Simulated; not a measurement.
# Si2Au2F, a composed functional: a self-consistent calculation at fixed positions

Program: an electronic-structure code (development build), plane waves with its own PAW datasets. The cell is a known structure type with other elements put in, then strained and with its atoms displaced. It was generated, and needn't be a real material.

## Input

Lengths are in Å, energies in eV and positions fractional. Keys for the starting density, mixing and convergence are left out.

```yaml
crystal:
  lattice:
    - [-0.009881, 3.969907, -0.001865]
    - [3.963467, -0.009881, 0.002678]
    - [1.973567, 1.982259, -4.776725]
  atoms:
    - { symbol: Si, position: [0.376242, 0.385112, 0.23414] }
    - { symbol: Si, position: [0.602206, 0.620913, 0.725793] }
    - { symbol: Au, position: [0.722747, 0.26264, 0.474159] }
    - { symbol: Au, position: [0.236436, 0.786616, 0.484057] }
    - { symbol: F, position: [0.994285, 0.024515, 0.998643] }
kpoints:
  mp_grid: { grid: [5, 5, 4], shift: [0.5, 0.0, 0.5] }
magnetization:
  spin_polarized: false
scf:
  occupations: { method: cold, width: 0.0405 }
  lower_state_search: "off"
hamiltonian:
  pseudopotentials: { kind: paw }
  xc: { exchange: r2scan, correlation: pbesol }
basis:
  ecutwfc: 500
```

## Result

- Free energy: -28444.4488 eV per cell, -5688.8898 eV per atom (its zero depends on the PAW datasets)
- Energy extrapolated to zero smearing: -28444.4486 eV per cell
- Valence electrons: 53
- k-points at the start of the run: 50
- Spin: not polarised

Electrons near each atom are the smooth valence density's integral over a sphere (radii in Å: Si 1.40, Au 1.40, F 0.96). The spheres may overlap, only waves up to 11 Å⁻¹ are summed, and the values aren't ionic charges.

| Atom | Electrons |
|---|---|
| Si 1 | 4.21 |
| Si 2 | 4.10 |
| Au 3 | 18.49 |
| Au 4 | 18.48 |
| F 5 | 6.66 |

Long-wave Fourier components of the smooth valence density, as its integral over the cell times exp(-iG·r), in electrons:

| h k l | d, Å | Re | Im |
|---|---|---|---|
| 0 0 1 | 4.777 | -24.2 | -3.98 |
| 1 0 1 | 3.667 | 6.01 | 0.41 |
| 1 0 0 | 3.665 | 2.43 | -0.10 |
| 0 1 0 | 3.663 | 5.60 | -1.19 |
| 0 1 1 | 3.659 | 1.01 | -1.02 |
| 1 -1 0 | 2.812 | -14.1 | -5.03 |
| 1 1 1 | 2.798 | -14.5 | -2.53 |
| 1 0 2 | 2.485 | 3.83 | -0.26 |
| 0 1 -1 | 2.484 | 4.83 | -0.66 |
| 1 0 -1 | 2.483 | 5.93 | 0.09 |
| 0 1 2 | 2.481 | 8.31 | -0.19 |
| 1 -1 1 | 2.425 | 21.8 | 8.51 |
| 1 -1 -1 | 2.421 | 23.2 | 3.73 |
| 1 1 0 | 2.415 | 23.3 | -1.07 |

This state isn't known to be the ground state.
